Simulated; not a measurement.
# O2NaMn, HSE06: a self-consistent calculation at fixed positions

Program: an electronic-structure code (development build), plane waves with its own PAW datasets. The cell matches entry 1527918 of the Crystallography Open Database, at 0.988 times its volume per atom.

## Input

Lengths are in Å, energies in eV and positions fractional. Keys for the starting density, mixing and convergence are left out.

```yaml
crystal:
  lattice:
    - [2.80359984, 1.4242088, 0.0]
    - [2.80359984, -1.4242088, 0.0]
    - [2.23615721, 0.0, -5.29371439]
  atoms:
    - { symbol: O, position: [0.278, 0.278, 0.205] }
    - { symbol: O, position: [0.722, 0.722, 0.795] }
    - { symbol: Na, position: [0.5, 0.5, 0.5] }
    - { symbol: Mn, position: [0.0, 0.0, 0.0], spin: 4.5 }
kpoints:
  mp_grid: { grid: [7, 7, 4], shift: [0, 0, 0] }
magnetization:
  spin_polarized: true
scf:
  occupations: { method: fermi_dirac }
hamiltonian:
  pseudopotentials: { kind: paw }
  xc: hse06
basis:
  ecutwfc: 420
```

## Result

- Free energy: -6521.4229 eV per cell, -1630.3557 eV per atom (its zero depends on the PAW datasets)
- Energy extrapolated to zero smearing: -6521.4229 eV per cell
- Valence electrons: 36
- k-points at the start of the run: 60
- Spin: collinear
- Total spin moment of the cell: about 4.0 μB

Electrons near each atom are the smooth valence density's integral over a sphere (radii in Å: O 0.95, Na 1.40, Mn 1.40). The spheres may overlap, only waves up to 11 Å⁻¹ are summed, and the values aren't ionic charges. The spin moments are the program's own, from other spheres that don't overlap.

| Atom | Electrons | Spin moment, μB |
|---|---|---|
| O 1 | 5.76 | 0.06 |
| O 2 | 5.76 | 0.06 |
| Na 3 | 8.56 | 0.00 |
| Mn 4 | 14.89 | 3.36 |

Long-wave Fourier components of the smooth valence density, as its integral over the cell times exp(-iG·r), in electrons:

| h k l | d, Å | Re | Im |
|---|---|---|---|
| 0 0 1 | 5.294 | 8.08 | 0.00 |
| 1 1 1 | 2.788 | 3.87 | 0.00 |
| 0 0 2 | 2.647 | 8.73 | 0.00 |
| 1 1 0 | 2.583 | 7.88 | 0.00 |
| 0 1 0 | 2.494 | 1.53 | 0.00 |
| 1 0 0 | 2.494 | 1.53 | 0.00 |
| 0 1 1 | 2.440 | 7.30 | 0.00 |
| 1 0 1 | 2.440 | 7.30 | 0.00 |
| 1 1 2 | 2.365 | 21.9 | 0.00 |
| 0 1 -1 | 2.109 | 19.3 | 0.00 |
| 1 0 -1 | 2.109 | 19.3 | 0.00 |
| 1 1 -1 | 2.031 | -1.42 | 0.00 |
| 0 1 2 | 2.014 | -0.13 | 0.00 |
| 1 0 2 | 2.014 | -0.13 | 0.00 |

This state isn't known to be the ground state.
